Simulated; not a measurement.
# Mn2P2Rb2, a composed functional: a self-consistent calculation at fixed positions

Program: an electronic-structure code (development build), plane waves with its own PAW datasets. The cell is strained, with displaced atoms. It was generated, and needn't be a real material.

## Input

Lengths are in Å, energies in eV and positions fractional. Keys for the starting density, mixing and convergence are left out.

```yaml
crystal:
  lattice:
    - [4.281041, 0.120826, -0.006585]
    - [0.120826, 4.164483, -0.069311]
    - [-0.01228, -0.129248, 8.075899]
  atoms:
    - { symbol: Mn, position: [0.013538, 0.960855, 0.972952] }
    - { symbol: Mn, position: [0.518135, 0.557159, 0.971996] }
    - { symbol: P, position: [0.978469, 0.545787, 0.16278] }
    - { symbol: P, position: [0.510717, 0.013294, 0.828725] }
    - { symbol: Rb, position: [0.991508, 0.531241, 0.632338] }
    - { symbol: Rb, position: [0.487445, 0.957215, 0.341179] }
kpoints:
  mp_grid: { grid: [4, 4, 3], shift: [0.0, 0.5, 0.5] }
magnetization:
  spin_polarized: false
scf:
  occupations: { method: fermi_dirac }
  lower_state_search: "off"
hamiltonian:
  pseudopotentials: { kind: paw }
  xc: { exchange: slater, correlation: lyp }
basis:
  ecutwfc: 420
```

## Result

- Free energy: -15309.3732 eV per cell, -2551.5622 eV per atom (its zero depends on the PAW datasets)
- Energy extrapolated to zero smearing: -15309.2289 eV per cell
- Valence electrons: 58
- k-points at the start of the run: 24
- Spin: not polarised

Electrons near each atom are the smooth valence density's integral over a sphere (radii in Å: Mn 1.40, P 1.39, Rb 1.40). The spheres may overlap, only waves up to 11 Å⁻¹ are summed, and the values aren't ionic charges.

| Atom | Electrons |
|---|---|
| Mn 1 | 14.43 |
| Mn 2 | 14.47 |
| P 3 | 4.38 |
| P 4 | 4.62 |
| Rb 5 | 7.48 |
| Rb 6 | 7.49 |

Long-wave Fourier components of the smooth valence density, as the integral over the cell of the density times exp(-iG·r), in electrons:

| h k l | d, Å | Re | Im |
|---|---|---|---|
| 0 0 1 | 8.073 | 22.9 | 4.19 |
| 1 0 0 | 4.276 | 0.03 | 0.83 |
| 0 1 0 | 4.158 | 0.43 | 10.6 |
| 0 0 2 | 4.036 | 16.7 | 7.52 |
| 1 0 -1 | 3.781 | -0.07 | -3.03 |
| 1 0 1 | 3.776 | -1.04 | 4.31 |
| 0 1 -1 | 3.746 | 1.03 | 9.35 |
| 0 1 1 | 3.648 | 1.05 | 2.09 |
| 1 1 0 | 3.070 | 7.75 | -3.39 |
| 0 1 -2 | 2.944 | 0.72 | -5.08 |
| 1 0 -2 | 2.938 | 1.00 | 10.8 |
| 1 0 2 | 2.933 | 2.00 | -10.3 |
| 1 -1 0 | 2.899 | 8.53 | -1.80 |
| 1 1 -1 | 2.894 | 22.9 | -5.81 |

This state isn't known to be the ground state. Spin polarisation was switched off, and a magnetic state may lie much lower.
